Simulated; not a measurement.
# O4Zr2, r2SCAN: a self-consistent calculation at fixed positions

Program: an electronic-structure code (development build), plane waves with its own PAW datasets. The cell is strained, with displaced atoms. It was generated, and needn't be a real material.

## Input

Lengths are in Å, energies in eV and positions fractional. Keys for the starting density, mixing and convergence are left out.

```yaml
crystal:
  lattice:
    - [3.58876414, -0.05526681, 0.04267157]
    - [-0.05526681, 3.47145019, -0.02142093]
    - [0.06156436, -0.03090503, 5.21814419]
  atoms:
    - { symbol: O, position: [0.99020044, 0.50631184, 0.04946856] }
    - { symbol: O, position: [0.99235538, 0.49870053, 0.54986434] }
    - { symbol: O, position: [0.49784311, 0.01388873, 0.4407319] }
    - { symbol: O, position: [0.49365128, 0.99711699, 0.95131746] }
    - { symbol: Zr, position: [0.00162371, 0.99779984, 0.00144903] }
    - { symbol: Zr, position: [0.50427312, 0.47158488, 0.50181678] }
kpoints:
  mp_grid: { grid: [5, 5, 4], shift: [0.0, 0.5, 0.0] }
magnetization:
  spin_polarized: false
scf:
  occupations: { method: fermi_dirac, width: 0.0106 }
  lower_state_search: "off"
hamiltonian:
  pseudopotentials: { kind: paw }
  xc: r2scan
basis:
  ecutwfc: 500
```

## Result

- Free energy: -10664.0867 eV per cell, -1777.3478 eV per atom (its zero depends on the PAW datasets)
- Energy extrapolated to zero smearing: -10664.0867 eV per cell
- Valence electrons: 48
- k-points at the start of the run: 51
- Spin: not polarised

Electrons near each atom are the smooth valence density's integral over a sphere (radii in Å: O 0.95, Zr 1.40). The spheres may overlap, only waves up to 11 Å⁻¹ are summed, and the values aren't ionic charges.

| Atom | Electrons |
|---|---|
| O 1 | 6.16 |
| O 2 | 6.06 |
| O 3 | 6.21 |
| O 4 | 6.06 |
| Zr 5 | 12.31 |
| Zr 6 | 12.48 |

Long-wave Fourier components of the smooth valence density, as its integral over the cell times exp(-iG·r), in electrons:

| h k l | d, Å | Re | Im |
|---|---|---|---|
| 0 0 1 | 5.217 | 0.13 | -0.29 |
| 1 0 0 | 3.587 | -0.01 | 0.41 |
| 0 1 0 | 3.470 | 0.05 | -1.30 |
| 1 0 1 | 2.988 | 11.8 | -0.11 |
| 1 0 -1 | 2.924 | 11.4 | -0.44 |
| 0 1 -1 | 2.905 | 11.6 | 2.15 |
| 0 1 1 | 2.874 | 11.2 | 1.34 |
| 0 0 2 | 2.608 | 23.7 | 0.12 |
| 1 -1 0 | 2.534 | -6.79 | -2.18 |
| 1 1 0 | 2.456 | -6.71 | 0.46 |
| 1 -1 1 | 2.302 | -0.20 | 1.04 |
| 1 -1 -1 | 2.257 | 0.16 | 0.54 |
| 1 1 1 | 2.229 | 0.15 | -0.67 |
| 1 1 -1 | 2.215 | -0.26 | -1.15 |

This state isn't known to be the ground state.
